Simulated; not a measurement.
# Cu2La2Se2O2, PBE +U: a self-consistent calculation at fixed positions

Program: an electronic-structure code (development build), plane waves with its own PAW datasets. The cell is a slab in vacuum. It was generated, and needn't be a real material.

## Input

Lengths are in Å, energies in eV and positions fractional. Keys for the starting density, mixing and convergence are left out.

```yaml
crystal:
  lattice:
    - [9.816276, 0.0, 0.0]
    - [-0.019764, 4.29155, 0.0]
    - [0.0, 0.0, 20.13609111]
  atoms:
    - { symbol: Cu, position: [0.667636, 0.737065, 0.57507797], spin: 0.16 }
    - { symbol: Cu, position: [0.571474, 0.239987, 0.483721], spin: 0.16 }
    - { symbol: La, position: [0.953432, 0.241107, 0.50840466], spin: 0.16 }
    - { symbol: La, position: [0.276532, 0.705903, 0.5475357], spin: 0.16 }
    - { symbol: Se, position: [0.340715, 0.235681, 0.42212761], spin: 0.16 }
    - { symbol: Se, position: [0.713206, 0.743137, 0.45245513], spin: 0.16 }
    - { symbol: O, position: [0.07029, 0.752106, 0.48069657], spin: 0.16 }
    - { symbol: O, position: [0.158674, 0.220949, 0.57787239], spin: 0.16 }
kpoints:
  mp_grid: { grid: [2, 4, 1], shift: [0.0, 0.5, 0.0] }
magnetization:
  spin_polarized: true
scf:
  occupations: { method: fermi_dirac, width: 0.1354 }
  lower_state_search: "off"
hamiltonian:
  pseudopotentials: { kind: paw }
  xc: pbe
  hubbard:
    projectors: all-electron-ortho-atomic
    sites: [{ species: Cu, l: d, u_eff: 2.03 }]
efield:
  axis: 3
  dipole_correction: true
basis:
  ecutwfc: 420
```

## Result

- Free energy: -37827.2563 eV per cell, -4728.4070 eV per atom (its zero depends on the PAW datasets)
- Valence electrons: 104
- Spin: collinear
- Total spin moment of the cell: about 0.3 μB

Electrons near each atom are the smooth valence density's integral over a sphere (radii in Å: Cu 1.40, La 1.40, Se 1.40, O 0.95). The spheres may overlap, only waves up to 11 Å⁻¹ are summed, and the values aren't ionic charges. The spin moments are the program's own, from other spheres that don't overlap.

| Atom | Electrons | Spin moment, μB |
|---|---|---|
| Cu 1 | 18.12 | 0.00 |
| Cu 2 | 18.22 | 0.02 |
| La 3 | 8.10 | 0.00 |
| La 4 | 8.10 | 0.00 |
| Se 5 | 14.77 | 0.12 |
| Se 6 | 14.91 | 0.01 |
| O 7 | 5.54 | 0.01 |
| O 8 | 5.55 | 0.00 |

Long-wave Fourier components of the smooth valence density, as the integral over the cell of the density times exp(-iG·r), in electrons:

| h k l | d, Å | Re | Im |
|---|---|---|---|
| 0 0 1 | 20.136 | -96.8 | 0.21 |
| 0 0 2 | 10.068 | 77.1 | 0.36 |
| 1 0 0 | 9.816 | -21.3 | 11.6 |
| 1 0 1 | 8.824 | 15.9 | -8.31 |
| 1 0 -1 | 8.824 | 23.0 | -15.2 |
| 1 0 2 | 7.028 | -9.02 | 5.71 |
| 1 0 -2 | 7.028 | -19.7 | 18.1 |
| 0 0 3 | 6.712 | -50.4 | -2.18 |
| 1 0 3 | 5.541 | 3.16 | -3.75 |
| 1 0 -3 | 5.541 | 11.8 | -19.4 |
| 0 0 4 | 5.034 | 23.1 | 5.31 |
| 2 0 0 | 4.908 | -15.6 | -25.1 |
| 2 0 1 | 4.769 | 23.3 | 22.1 |
| 2 0 -1 | 4.769 | 2.45 | 25.8 |

This state isn't known to be the ground state.
